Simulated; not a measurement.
# TiCo3N, PBE +U: a self-consistent calculation at fixed positions

Program: an electronic-structure code (development build), plane waves with its own PAW datasets. The cell is a known structure type with other elements put in, at an estimated volume. It was generated, and needn't be a real material.

## Input

Lengths are in Å, energies in eV and positions fractional. Keys for the starting density, mixing and convergence are left out.

```yaml
crystal:
  lattice:
    - [3.727161, 0.0, 0.0]
    - [0.0, 3.727161, 0.0]
    - [0.0, 0.0, 3.727161]
  atoms:
    - { symbol: Ti, position: [0.0, 0.0, 0.0], spin: 1.0 }
    - { symbol: Co, position: [0.0, 0.5, 0.5], spin: -3.0 }
    - { symbol: Co, position: [0.5, 0.0, 0.5], spin: -3.0 }
    - { symbol: Co, position: [0.5, 0.5, 0.0], spin: -3.0 }
    - { symbol: "N", position: [0.5, 0.5, 0.5] }
kpoints:
  mp_grid: { grid: [5, 5, 5], shift: [0.0, 0.0, 0.0] }
magnetization:
  spin_polarized: true
scf:
  occupations: { method: gaussian, width: 0.0497 }
hamiltonian:
  pseudopotentials: { kind: paw }
  xc: pbe
  hubbard:
    sites:
      - { species: Co, l: d, u_eff: 5.16 }
      - { species: Ti, l: d, u_eff: 4.45 }
    projectors: all-electron-ortho-atomic
basis:
  ecutwfc: 420
```

## Result

- Free energy: -18249.0604 eV per cell, -3649.8121 eV per atom (its zero depends on the PAW datasets)
- Energy extrapolated to zero smearing: -18249.0601 eV per cell
- Valence electrons: 68
- k-points at the start of the run: 63 (the crystal's symmetry wasn't imposed)
- Spin: collinear
- Total spin moment of the cell: about -2.0 μB

Electrons near each atom are the smooth valence density's integral over a sphere (radii in Å: Ti 1.40, Co 1.39, N 1.02). The spheres may overlap, only waves up to 11 Å⁻¹ are summed, and the values aren't ionic charges. The spin moments are the program's own, from other spheres that don't overlap.

| Atom | Electrons | Spin moment, μB |
|---|---|---|
| Ti 1 | 11.03 | 1.64 |
| Co 2 | 17.52 | -1.48 |
| Co 3 | 17.60 | -1.25 |
| Co 4 | 17.58 | -1.39 |
| N 5 | 5.34 | 0.09 |

Long-wave Fourier components of the smooth valence density, as its integral over the cell times exp(-iG·r), in electrons:

| h k l | d, Å | Re | Im |
|---|---|---|---|
| 0 0 1 | 3.727 | -9.20 | 0.00 |
| 0 1 0 | 3.727 | -9.15 | 0.00 |
| 1 0 0 | 3.727 | -9.28 | 0.00 |
| 0 1 1 | 2.635 | -2.27 | 0.00 |
| 0 1 -1 | 2.635 | -2.31 | 0.00 |
| 1 0 1 | 2.635 | -2.21 | 0.00 |
| 1 0 -1 | 2.635 | -2.21 | 0.00 |
| 1 1 0 | 2.635 | -2.28 | 0.00 |
| 1 -1 0 | 2.635 | -2.22 | 0.00 |
| 1 1 1 | 2.152 | 33.5 | 0.00 |
| 1 1 -1 | 2.152 | 33.6 | 0.00 |
| 1 -1 1 | 2.152 | 33.6 | 0.00 |
| 1 -1 -1 | 2.152 | 33.6 | 0.00 |
| 0 0 2 | 1.864 | 33.4 | 0.00 |

This state isn't known to be the ground state.
